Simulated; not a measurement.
# S3TeIn, r2SCAN: a self-consistent calculation at fixed positions

Program: an electronic-structure code (development build), plane waves with its own PAW datasets. The cell is a crystal's, with a point defect. It was generated, and needn't be a real material.

## Input

Lengths are in Å, energies in eV and positions fractional. Keys for the starting density, mixing and convergence are left out.

```yaml
crystal:
  lattice:
    - [1.955079, 3.471892, 0.025971]
    - [-2.03925, 3.520488, -0.013672]
    - [-1.915234, 1.20688, 9.984969]
  atoms:
    - { symbol: S, position: [0.414199, 0.223853, 0.17834] }
    - { symbol: S, position: [0.654917, 0.782118, 0.787973] }
    - { symbol: Te, position: [0.238573, 0.512333, 0.67291] }
    - { symbol: In, position: [0.783316, 0.45881, 0.335107] }
    - { symbol: S, position: [0.035548, 0.967301, 0.009852] }
kpoints:
  mp_grid: { grid: [5, 5, 2], shift: [0.0, 0.0, 0.0] }
magnetization:
  spin_polarized: false
scf:
  occupations: { method: fermi_dirac }
  lower_state_search: "off"
hamiltonian:
  pseudopotentials: { kind: paw }
  xc: r2scan
basis:
  ecutwfc: 500
```

## Result

- Free energy: -15321.1536 eV per cell, -3064.2307 eV per atom (its zero depends on the PAW datasets)
- Energy extrapolated to zero smearing: -15321.0736 eV per cell
- Valence electrons: 47
- k-points at the start of the run: 26
- Spin: not polarised

Electrons near each atom are the smooth valence density's integral over a sphere (radii in Å: S 1.32, Te 1.40, In 1.40). The spheres may overlap, only waves up to 11 Å⁻¹ are summed, and the values aren't ionic charges.

| Atom | Electrons |
|---|---|
| S 1 | 5.04 |
| S 2 | 5.17 |
| Te 3 | 14.02 |
| In 4 | 11.24 |
| S 5 | 4.86 |

Long-wave Fourier components of the smooth valence density, as its integral over the cell times exp(-iG·r), in electrons:

| h k l | d, Å | Re | Im |
|---|---|---|---|
| 0 0 1 | 10.001 | -3.86 | 2.83 |
| 0 0 2 | 5.001 | -14.3 | -3.45 |
| 0 1 1 | 3.474 | 4.10 | -1.54 |
| 1 1 0 | 3.470 | -1.38 | 3.16 |
| 0 1 0 | 3.424 | -14.2 | -0.76 |
| 1 0 0 | 3.417 | 1.08 | -1.89 |
| 1 1 1 | 3.407 | -11.6 | -1.27 |
| 0 0 3 | 3.334 | 16.3 | -3.44 |
| 1 0 -1 | 3.332 | -11.8 | 0.19 |
| 1 1 -1 | 3.164 | 13.6 | 1.37 |
| 0 1 2 | 3.156 | 10.1 | 1.35 |
| 1 0 1 | 3.143 | 11.7 | -0.33 |
| 0 1 -1 | 3.046 | 18.2 | 2.73 |
| 1 1 2 | 3.025 | 21.8 | -1.91 |

This state isn't known to be the ground state.
